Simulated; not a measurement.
# La4Pb2Zn10, r2SCAN: a self-consistent calculation at fixed positions

Program: an electronic-structure code (development build), plane waves with its own PAW datasets. The cell matches entry 4335666 of the Crystallography Open Database, at 1.023 times its volume per atom.

## Input

Lengths are in Å, energies in eV and positions fractional. Keys for the starting density, mixing and convergence are left out.

```yaml
crystal:
  lattice:
    - [4.590181, 0.0, 0.0]
    - [2.29509, -8.483672, 0.0]
    - [0.0, 0.0, -9.242941]
  atoms:
    - { symbol: La, position: [0.7941, 0.4118, 0.75] }
    - { symbol: La, position: [0.2059, 0.5882, 0.25] }
    - { symbol: La, position: [0.0, 0.0, 0.0] }
    - { symbol: La, position: [0.0, 0.0, 0.5] }
    - { symbol: Pb, position: [0.44414, 0.11172, 0.75] }
    - { symbol: Pb, position: [0.55586, 0.88828, 0.25] }
    - { symbol: Zn, position: [0.18537, 0.62926, 0.89151] }
    - { symbol: Zn, position: [0.81463, 0.37074, 0.39151] }
    - { symbol: Zn, position: [0.81463, 0.37074, 0.10849] }
    - { symbol: Zn, position: [0.18537, 0.62926, 0.60849] }
    - { symbol: Zn, position: [0.34295, 0.3141, 0.98612] }
    - { symbol: Zn, position: [0.65705, 0.6859, 0.48612] }
    - { symbol: Zn, position: [0.65705, 0.6859, 0.01388] }
    - { symbol: Zn, position: [0.34295, 0.3141, 0.51388] }
    - { symbol: Zn, position: [0.60411, 0.79178, 0.75] }
    - { symbol: Zn, position: [0.39589, 0.20822, 0.25] }
kpoints:
  mp_grid: { grid: [4, 2, 2], shift: [0.5, 0.0, 0.0] }
magnetization:
  spin_polarized: false
scf:
  occupations: { method: fermi_dirac }
  lower_state_search: "off"
hamiltonian:
  pseudopotentials: { kind: paw }
  xc: r2scan
basis:
  ecutwfc: 500
```

## Result

- Free energy: -82164.6299 eV per cell, -5135.2894 eV per atom (its zero depends on the PAW datasets)
- Energy extrapolated to zero smearing: -82164.4928 eV per cell
- Valence electrons: 192
- k-points at the start of the run: 8
- Spin: not polarised

Electrons near each atom are the smooth valence density's integral over a sphere (radii in Å: La 1.40, Pb 1.40, Zn 1.40). The spheres may overlap, only waves up to 11 Å⁻¹ are summed, and the values aren't ionic charges.

| Atom | Electrons |
|---|---|
| La 1 | 8.18 |
| La 2 | 8.18 |
| La 3 | 8.12 |
| La 4 | 8.12 |
| Pb 5 | 12.27 |
| Pb 6 | 12.27 |
| Zn 7 | 11.29 |
| Zn 8 | 11.29 |
| Zn 9 | 11.29 |
| Zn 10 | 11.29 |
| Zn 11 | 11.34 |
| Zn 12 | 11.34 |
| Zn 13 | 11.34 |
| Zn 14 | 11.34 |
| Zn 15 | 11.23 |
| Zn 16 | 11.23 |

Long-wave Fourier components of the smooth valence density, as its integral over the cell times exp(-iG·r), in electrons:

| h k l | d, Å | Re | Im |
|---|---|---|---|
| 0 1 0 | 8.484 | -21.0 | 0.00 |
| 0 1 1 | 6.250 | -13.3 | 0.00 |
| 0 1 -1 | 6.250 | 13.3 | 0.00 |
| 0 0 2 | 4.622 | 6.95 | 0.00 |
| 1 0 0 | 4.431 | -24.8 | 0.00 |
| 1 1 0 | 4.431 | -24.8 | 0.00 |
| 0 2 0 | 4.242 | -25.2 | 0.00 |
| 0 1 2 | 4.058 | -18.4 | 0.00 |
| 0 1 -2 | 4.058 | -18.4 | 0.00 |
| 1 0 1 | 3.995 | 8.79 | 0.00 |
| 1 0 -1 | 3.995 | -8.79 | 0.00 |
| 1 1 1 | 3.995 | -8.79 | 0.00 |
| 1 1 -1 | 3.995 | 8.79 | 0.00 |
| 0 2 1 | 3.855 | 20.6 | 0.00 |

This state isn't known to be the ground state.
